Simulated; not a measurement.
# Y2B2Al2, r2SCAN: a self-consistent calculation at fixed positions

Program: an electronic-structure code (development build), plane waves with its own PAW datasets. The cell is a known structure type with other elements put in, at an estimated volume. It was generated, and needn't be a real material.

## Input

Lengths are in Å, energies in eV and positions fractional. Keys for the starting density, mixing and convergence are left out.

```yaml
crystal:
  lattice:
    - [3.749552, 0.0, 0.0]
    - [1.874776, -4.833083, 0.0]
    - [0.0, 0.0, -5.358098]
  atoms:
    - { symbol: "Y", position: [0.3058, 0.3884, 0.75] }
    - { symbol: "Y", position: [0.6942, 0.6116, 0.25] }
    - { symbol: B, position: [0.5992, 0.8016, 0.75] }
    - { symbol: B, position: [0.4008, 0.1984, 0.25] }
    - { symbol: Al, position: [0.0, 0.0, 0.0] }
    - { symbol: Al, position: [0.0, 0.0, 0.5] }
kpoints:
  mp_grid: { grid: [5, 4, 4], shift: [0.5, 0.0, 0.0] }
magnetization:
  spin_polarized: false
scf:
  occupations: { method: fermi_dirac, width: 0.0381 }
  lower_state_search: "off"
hamiltonian:
  pseudopotentials: { kind: paw }
  xc: r2scan
basis:
  ecutwfc: 500
```

## Result

- Free energy: -9114.7027 eV per cell, -1519.1171 eV per atom (its zero depends on the PAW datasets)
- Energy extrapolated to zero smearing: -9114.6968 eV per cell
- Valence electrons: 34
- k-points at the start of the run: 33
- Spin: not polarised

Electrons near each atom are the smooth valence density's integral over a sphere (radii in Å: Y 1.40, B 1.15, Al 1.40). The spheres may overlap, only waves up to 11 Å⁻¹ are summed, and the values aren't ionic charges.

| Atom | Electrons |
|---|---|
| Y 1 | 9.00 |
| Y 2 | 9.00 |
| B 3 | 2.55 |
| B 4 | 2.55 |
| Al 5 | 2.29 |
| Al 6 | 2.29 |

Long-wave Fourier components of the smooth valence density, as its integral over the cell times exp(-iG·r), in electrons:

| h k l | d, Å | Re | Im |
|---|---|---|---|
| 0 1 0 | 4.833 | -7.49 | 0.00 |
| 0 1 1 | 3.589 | 4.83 | 0.00 |
| 0 1 -1 | 3.589 | -4.83 | 0.00 |
| 1 0 0 | 3.496 | -5.26 | 0.00 |
| 1 1 0 | 3.496 | -5.26 | 0.00 |
| 1 0 1 | 2.928 | 7.97 | 0.00 |
| 1 0 -1 | 2.928 | -7.97 | 0.00 |
| 1 1 1 | 2.928 | -7.97 | 0.00 |
| 1 1 -1 | 2.928 | 7.97 | 0.00 |
| 0 0 2 | 2.679 | -10.8 | 0.00 |
| 1 2 0 | 2.444 | 7.69 | 0.00 |
| 1 -1 0 | 2.444 | 7.68 | 0.00 |
| 0 1 2 | 2.343 | 5.33 | 0.00 |
| 0 1 -2 | 2.343 | 5.33 | 0.00 |

This state isn't known to be the ground state.
